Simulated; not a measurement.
# Ge6Cl5C3O, PBE: a self-consistent calculation at fixed positions

Program: an electronic-structure code (development build), plane waves with its own PAW datasets. The cell is a crystal's, with a point defect. It was generated, and needn't be a real material.

## Input

Lengths are in Å, energies in eV and positions fractional. Keys for the starting density, mixing and convergence are left out.

```yaml
crystal:
  lattice:
    - [0.001808, 3.485607, -0.009666]
    - [8.130452, -1.738723, 0.023334]
    - [-0.414133, 1.768935, -9.565021]
  atoms:
    - { symbol: Ge, position: [0.680694, 0.798617, 0.454995] }
    - { symbol: Ge, position: [0.371874, 0.154766, 0.548898] }
    - { symbol: Cl, position: [0.636556, 0.386482, 0.11689] }
    - { symbol: Cl, position: [0.380415, 0.639996, 0.882583] }
    - { symbol: Cl, position: [0.320676, 0.744772, 0.252835] }
    - { symbol: Cl, position: [0.726361, 0.243045, 0.765772] }
    - { symbol: Ge, position: [0.092228, 0.460619, 0.343575] }
    - { symbol: Ge, position: [0.955076, 0.561726, 0.6597] }
    - { symbol: C, position: [0.169567, 0.868295, 0.618716] }
    - { symbol: C, position: [0.811044, 0.118207, 0.361124] }
    - { symbol: C, position: [0.503207, 0.482629, 0.495939] }
    - { symbol: Cl, position: [0.950528, 0.034834, 0.986954] }
    - { symbol: Ge, position: [0.400823, 0.091142, 0.224429] }
    - { symbol: Ge, position: [0.541914, 0.92958, 0.773274] }
    - { symbol: O, position: [0.723051, 0.634484, 0.088715] }
kpoints:
  mp_grid: { grid: [5, 3, 2], shift: [0.0, 0.0, 0.5] }
magnetization:
  spin_polarized: false
scf:
  occupations: { method: fermi_dirac }
  lower_state_search: "off"
hamiltonian:
  pseudopotentials: { kind: paw }
  xc: pbe
total_charge: -1
basis:
  ecutwfc: 420
```

## Result

- Free energy: -32468.5978 eV per cell, -2164.5732 eV per atom (its zero depends on the PAW datasets)
- Energy extrapolated to zero smearing: -32468.4719 eV per cell
- Valence electrons: 138
- k-points at the start of the run: 15
- Spin: not polarised

Electrons near each atom are the smooth valence density's integral over a sphere (radii in Å: Ge 1.40, Cl 1.28, C 1.06, O 0.95). The spheres may overlap, only waves up to 11 Å⁻¹ are summed, and the values aren't ionic charges.

| Atom | Electrons |
|---|---|
| Ge 1 | 12.66 |
| Ge 2 | 12.63 |
| Cl 3 | 6.15 |
| Cl 4 | 6.14 |
| Cl 5 | 6.23 |
| Cl 6 | 6.22 |
| Ge 7 | 12.69 |
| Ge 8 | 12.54 |
| C 9 | 3.48 |
| C 10 | 3.51 |
| C 11 | 3.44 |
| Cl 12 | 6.19 |
| Ge 13 | 12.75 |
| Ge 14 | 12.68 |
| O 15 | 5.35 |

Long-wave Fourier components of the smooth valence density, as its integral over the cell times exp(-iG·r), in electrons:

| h k l | d, Å | Re | Im |
|---|---|---|---|
| 0 0 1 | 9.559 | -23.2 | -2.48 |
| 0 1 0 | 8.123 | 4.47 | 5.40 |
| 0 1 -1 | 6.334 | 9.84 | -5.89 |
| 0 1 1 | 6.055 | -4.70 | 4.60 |
| 0 0 2 | 4.780 | -11.0 | -3.07 |
| 0 1 -2 | 4.204 | 3.36 | 0.85 |
| 0 2 0 | 4.061 | 12.9 | -15.1 |
| 0 1 2 | 4.040 | -8.76 | 4.60 |
| 0 2 -1 | 3.801 | 7.78 | -4.02 |
| 0 2 1 | 3.678 | 1.64 | -1.12 |
| 1 -1 1 | 3.363 | 1.66 | -6.64 |
| 1 0 0 | 3.358 | -16.1 | 2.52 |
| 1 0 1 | 3.353 | -10.3 | 5.36 |
| 1 -1 0 | 3.346 | -16.0 | -4.14 |

This state isn't known to be the ground state.
